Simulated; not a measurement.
# Ca2Y4, a composed functional: a self-consistent calculation at fixed positions

Program: an electronic-structure code (development build), plane waves with its own PAW datasets. The cell is a known structure type with other elements put in, then strained and with its atoms displaced. It was generated, and needn't be a real material.

## Input

Lengths are in Å, energies in eV and positions fractional. Keys for the starting density, mixing and convergence are left out.

```yaml
crystal:
  lattice:
    - [-0.024654, 4.42948, 4.489955]
    - [4.443307, -0.006896, 4.472197]
    - [4.47072, 4.439134, -0.034309]
  atoms:
    - { symbol: Ca, position: [0.128063, 0.129261, 0.11255] }
    - { symbol: Ca, position: [0.86342, 0.874459, 0.880386] }
    - { symbol: "Y", position: [0.503627, 0.50522, 0.481625] }
    - { symbol: "Y", position: [0.989828, 0.499003, 0.513199] }
    - { symbol: "Y", position: [0.503281, 0.487737, 0.99929] }
    - { symbol: "Y", position: [0.496177, 0.997507, 0.492558] }
kpoints:
  mp_grid: { grid: [2, 2, 2], shift: [0, 0, 0] }
magnetization:
  spin_polarized: false
scf:
  occupations: { method: fermi_dirac }
hamiltonian:
  pseudopotentials: { kind: paw }
  xc: { preset: r2scan0, exx: 0.299 }
basis:
  ecutwfc: 500
```

## Result

The hybrid ran on the mesh above. Its free energy and density were then corrected to a 4×4×4 mesh, by adding the change that an r2SCAN run showed between the two meshes.

- Free energy: -19076.5780 eV per cell, -3179.4297 eV per atom (its zero depends on the PAW datasets)
- Valence electrons: 64
- k-points at the start of the run: 8
- Spin: not polarised

Electrons near each atom are the smooth valence density's integral over a sphere (radii in Å: Ca 1.40, Y 1.40). The spheres may overlap, only waves up to 11 Å⁻¹ are summed, and the values aren't ionic charges.

| Atom | Electrons |
|---|---|
| Ca 1 | 8.38 |
| Ca 2 | 8.38 |
| Y 3 | 9.02 |
| Y 4 | 9.00 |
| Y 5 | 9.00 |
| Y 6 | 9.02 |

Long-wave Fourier components of the smooth valence density, as its integral over the cell times exp(-iG·r), in electrons:

| h k l | d, Å | Re | Im |
|---|---|---|---|
| 0 0 1 | 5.187 | -4.63 | -0.35 |
| 1 0 0 | 5.172 | -5.88 | 1.00 |
| 0 1 0 | 5.145 | -5.45 | -0.41 |
| 1 1 1 | 5.134 | 5.20 | 0.20 |
| 1 1 0 | 4.498 | -0.86 | -0.86 |
| 0 1 1 | 4.469 | 0.60 | -1.05 |
| 1 0 1 | 4.438 | 0.11 | 1.47 |
| 1 0 -1 | 3.189 | 11.8 | -1.46 |
| 0 1 -1 | 3.165 | 11.6 | -0.91 |
| 2 1 1 | 3.153 | -11.7 | -1.08 |
| 1 2 1 | 3.152 | -11.6 | -0.31 |
| 1 1 2 | 3.150 | -11.8 | 0.33 |
| 1 -1 0 | 3.148 | 11.7 | -0.38 |
| 1 1 -1 | 2.719 | 15.3 | 1.65 |

This state isn't known to be the ground state.
